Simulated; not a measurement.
# O6TaYCs2, a composed functional: a self-consistent calculation at fixed positions

Program: an electronic-structure code (development build), plane waves with its own PAW datasets. The cell is a known structure type with other elements put in, at an estimated volume. It was generated, and needn't be a real material.

## Input

Lengths are in Å, energies in eV and positions fractional. Keys for the starting density, mixing and convergence are left out.

```yaml
crystal:
  lattice:
    - [0.0, 6.137728, 0.0]
    - [6.137728, 0.0, 0.0]
    - [3.068864, 3.068864, -4.352863]
  atoms:
    - { symbol: O, position: [0.278, 0.242, 0.0] }
    - { symbol: O, position: [0.242, 0.722, 0.0] }
    - { symbol: O, position: [0.722, 0.758, 0.0] }
    - { symbol: O, position: [0.758, 0.278, 0.0] }
    - { symbol: Ta, position: [0.5, 0.5, 0.0] }
    - { symbol: O, position: [0.269, 0.269, 0.462] }
    - { symbol: O, position: [0.731, 0.731, 0.538] }
    - { symbol: "Y", position: [0.0, 0.0, 0.0] }
    - { symbol: Cs, position: [0.75, 0.25, 0.5] }
    - { symbol: Cs, position: [0.25, 0.75, 0.5] }
kpoints:
  mp_grid: { grid: [4, 4, 4], shift: [0.0, 0.0, 0.0] }
magnetization:
  spin_polarized: false
scf:
  occupations: { method: fermi_dirac }
  lower_state_search: "off"
hamiltonian:
  pseudopotentials: { kind: paw }
  xc: { exchange: { slater: 0.74, rpw86: 0.26 }, correlation: pbe }
basis:
  ecutwfc: 420
```

## Result

- Free energy: -27816.3141 eV per cell, -2781.6314 eV per atom (its zero depends on the PAW datasets)
- Energy extrapolated to zero smearing: -27816.1388 eV per cell
- Valence electrons: 78
- k-points at the start of the run: 14
- Spin: not polarised

Electrons near each atom are the smooth valence density's integral over a sphere (radii in Å: O 0.95, Ta 1.40, Y 1.40, Cs 1.40). The spheres may overlap, only waves up to 11 Å⁻¹ are summed, and the values aren't ionic charges.

| Atom | Electrons |
|---|---|
| O 1 | 5.54 |
| O 2 | 5.54 |
| O 3 | 5.54 |
| O 4 | 5.54 |
| Ta 5 | 11.45 |
| O 6 | 5.56 |
| O 7 | 5.56 |
| Y 8 | 8.99 |
| Cs 9 | 6.70 |
| Cs 10 | 6.70 |

Long-wave Fourier components of the smooth valence density, as its integral over the cell times exp(-iG·r), in electrons:

| h k l | d, Å | Re | Im |
|---|---|---|---|
| 0 1 0 | 5.016 | -4.34 | 0.00 |
| 0 1 1 | 5.016 | -4.34 | 0.00 |
| 1 0 0 | 5.016 | -4.34 | 0.00 |
| 1 0 1 | 5.016 | -4.34 | 0.00 |
| 0 0 1 | 4.353 | 16.6 | 0.00 |
| 1 1 1 | 4.340 | 16.1 | 0.00 |
| 1 -1 0 | 4.340 | 16.1 | 0.00 |
| 1 1 0 | 3.073 | 9.20 | 0.00 |
| 1 1 2 | 3.073 | 9.20 | 0.00 |
| 1 -1 1 | 3.073 | 9.20 | 0.00 |
| 1 -1 -1 | 3.073 | 9.20 | 0.00 |
| 0 2 1 | 3.069 | 9.70 | 0.00 |
| 2 0 1 | 3.069 | 9.70 | 0.00 |
| 0 1 -1 | 2.623 | 0.92 | 0.00 |

This state isn't known to be the ground state.
